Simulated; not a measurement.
# Cu2Sc2O4, r2SCAN: a self-consistent calculation at fixed positions

Program: an electronic-structure code (development build), plane waves with its own PAW datasets. The cell matches entry 4000167 of the Crystallography Open Database, at 1.017 times its volume per atom.

## Input

Lengths are in Å, energies in eV and positions fractional. Keys for the starting density, mixing and convergence are left out.

```yaml
crystal:
  lattice:
    - [3.2604742, 0.0, 0.0]
    - [-1.6302371, 2.82365594, 0.0]
    - [0.0, 0.0, 11.49542922]
  atoms:
    - { symbol: Cu, position: [0.3333, 0.6667, 0.25] }
    - { symbol: Cu, position: [0.6666, 0.3333, 0.75] }
    - { symbol: Sc, position: [0.0, 0.0, 0.0] }
    - { symbol: Sc, position: [0.0, 0.0, 0.5] }
    - { symbol: O, position: [0.3333, 0.6667, 0.08994] }
    - { symbol: O, position: [0.6666, 0.3333, 0.58994] }
    - { symbol: O, position: [0.3333, 0.6667, 0.41006] }
    - { symbol: O, position: [0.6667, 0.3334, 0.91006] }
kpoints:
  mp_grid: { grid: [6, 6, 2], shift: [0.0, 0.0, 0.5] }
magnetization:
  spin_polarized: true
scf:
  occupations: { method: gaussian, width: 0.0655 }
hamiltonian:
  pseudopotentials: { kind: paw }
  xc: r2scan
basis:
  ecutwfc: 500
```

## Result

- Free energy: -19828.2853 eV per cell, -2478.5357 eV per atom (its zero depends on the PAW datasets)
- Energy extrapolated to zero smearing: -19828.2853 eV per cell
- Valence electrons: 84
- k-points at the start of the run: 36
- Spin: collinear, with every site's spin moment under 0.01 μB

Electrons near each atom are the smooth valence density's integral over a sphere (radii in Å: Cu 1.40, Sc 1.40, O 0.95). The spheres may overlap, only waves up to 11 Å⁻¹ are summed, and the values aren't ionic charges.

| Atom | Electrons |
|---|---|
| Cu 1 | 18.95 |
| Cu 2 | 18.95 |
| Sc 3 | 9.79 |
| Sc 4 | 9.79 |
| O 5 | 5.79 |
| O 6 | 5.79 |
| O 7 | 5.79 |
| O 8 | 5.79 |

Long-wave Fourier components of the smooth valence density, as its integral over the cell times exp(-iG·r), in electrons:

| h k l | d, Å | Re | Im |
|---|---|---|---|
| 0 0 2 | 5.748 | -7.26 | 0.00 |
| 0 0 4 | 2.874 | 29.6 | 0.00 |
| 0 1 0 | 2.824 | -11.0 | 0.00 |
| 1 0 0 | 2.824 | -11.0 | -0.01 |
| 1 -1 0 | 2.824 | -11.0 | -0.01 |
| 0 1 1 | 2.742 | 32.0 | 0.00 |
| 0 1 -1 | 2.742 | -32.0 | 0.00 |
| 1 0 1 | 2.742 | -32.0 | -0.01 |
| 1 0 -1 | 2.742 | 32.0 | 0.01 |
| 1 -1 1 | 2.742 | 32.0 | 0.01 |
| 1 -1 -1 | 2.742 | -32.0 | -0.01 |
| 0 1 2 | 2.534 | 20.7 | 0.00 |
| 0 1 -2 | 2.534 | 20.7 | 0.00 |
| 1 0 2 | 2.534 | 20.7 | 0.01 |

This state isn't known to be the ground state.
